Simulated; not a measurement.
# Ag2S6Cl2Bi4, PBE: a self-consistent calculation at fixed positions

Program: an electronic-structure code (development build), plane waves with its own PAW datasets. The cell is a crystal's, with a point defect. It was generated, and needn't be a real material.

## Input

Lengths are in Å, energies in eV and positions fractional. Keys for the starting density, mixing and convergence are left out.

```yaml
crystal:
  lattice:
    - [7.772271, 0.056658, -0.084483]
    - [0.029179, 3.867521, -0.069207]
    - [-2.586157, -0.200487, 10.305648]
  atoms:
    - { symbol: Ag, position: [0.051815, 0.250567, 0.143244] }
    - { symbol: S, position: [0.964685, 0.788375, 0.856518] }
    - { symbol: S, position: [0.044072, 0.238264, 0.397537] }
    - { symbol: Ag, position: [0.948426, 0.748188, 0.588317] }
    - { symbol: S, position: [0.694104, 0.259886, 0.605134] }
    - { symbol: S, position: [0.316542, 0.759737, 0.409689] }
    - { symbol: S, position: [0.195135, 0.231007, 0.656004] }
    - { symbol: S, position: [0.801699, 0.737192, 0.350439] }
    - { symbol: Cl, position: [0.581775, 0.228887, 0.886943] }
    - { symbol: Cl, position: [0.419505, 0.764527, 0.109585] }
    - { symbol: Bi, position: [0.52478, 0.235956, 0.347919] }
    - { symbol: Bi, position: [0.469969, 0.738098, 0.647754] }
    - { symbol: Bi, position: [0.188733, 0.238373, 0.915655] }
    - { symbol: Bi, position: [0.80714, 0.717105, 0.078883] }
kpoints:
  mp_grid: { grid: [3, 5, 2], shift: [0.0, 0.0, 0.5] }
magnetization:
  spin_polarized: false
scf:
  occupations: { method: fermi_dirac }
  lower_state_search: "off"
hamiltonian:
  pseudopotentials: { kind: paw }
  xc: pbe
basis:
  ecutwfc: 420
```

## Result

- Free energy: -72339.2493 eV per cell, -5167.0892 eV per atom (its zero depends on the PAW datasets)
- Energy extrapolated to zero smearing: -72339.1382 eV per cell
- Valence electrons: 148
- k-points at the start of the run: 15
- Spin: not polarised

Electrons near each atom are the smooth valence density's integral over a sphere (radii in Å: Ag 1.40, S 1.32, Cl 1.28, Bi 1.40). The spheres may overlap, only waves up to 11 Å⁻¹ are summed, and the values aren't ionic charges.

| Atom | Electrons |
|---|---|
| Ag 1 | 18.13 |
| S 2 | 5.35 |
| S 3 | 5.06 |
| Ag 4 | 18.00 |
| S 5 | 5.31 |
| S 6 | 5.32 |
| S 7 | 5.26 |
| S 8 | 5.23 |
| Cl 9 | 6.20 |
| Cl 10 | 6.20 |
| Bi 11 | 12.71 |
| Bi 12 | 12.74 |
| Bi 13 | 12.79 |
| Bi 14 | 12.72 |

Long-wave Fourier components of the smooth valence density, as the integral over the cell of the density times exp(-iG·r), in electrons:

| h k l | d, Å | Re | Im |
|---|---|---|---|
| 0 0 1 | 10.272 | -2.69 | -2.75 |
| 1 0 0 | 7.518 | 15.8 | -0.35 |
| 1 0 -1 | 6.967 | 6.56 | -3.16 |
| 1 0 1 | 5.444 | 14.8 | -8.11 |
| 0 0 2 | 5.136 | 10.5 | -21.6 |
| 1 0 -2 | 4.853 | 2.16 | 23.0 |
| 0 1 0 | 3.865 | 0.92 | -0.28 |
| 2 0 -1 | 3.860 | -14.0 | -8.46 |
| 1 0 2 | 3.814 | 17.1 | -16.0 |
| 2 0 0 | 3.759 | 27.4 | 0.04 |
| 0 1 -1 | 3.661 | 14.0 | -17.6 |
| 0 1 1 | 3.576 | -14.0 | -15.6 |
| 2 0 -2 | 3.484 | -23.6 | 20.7 |
| 1 0 -3 | 3.465 | -26.4 | -1.21 |

This state isn't known to be the ground state.
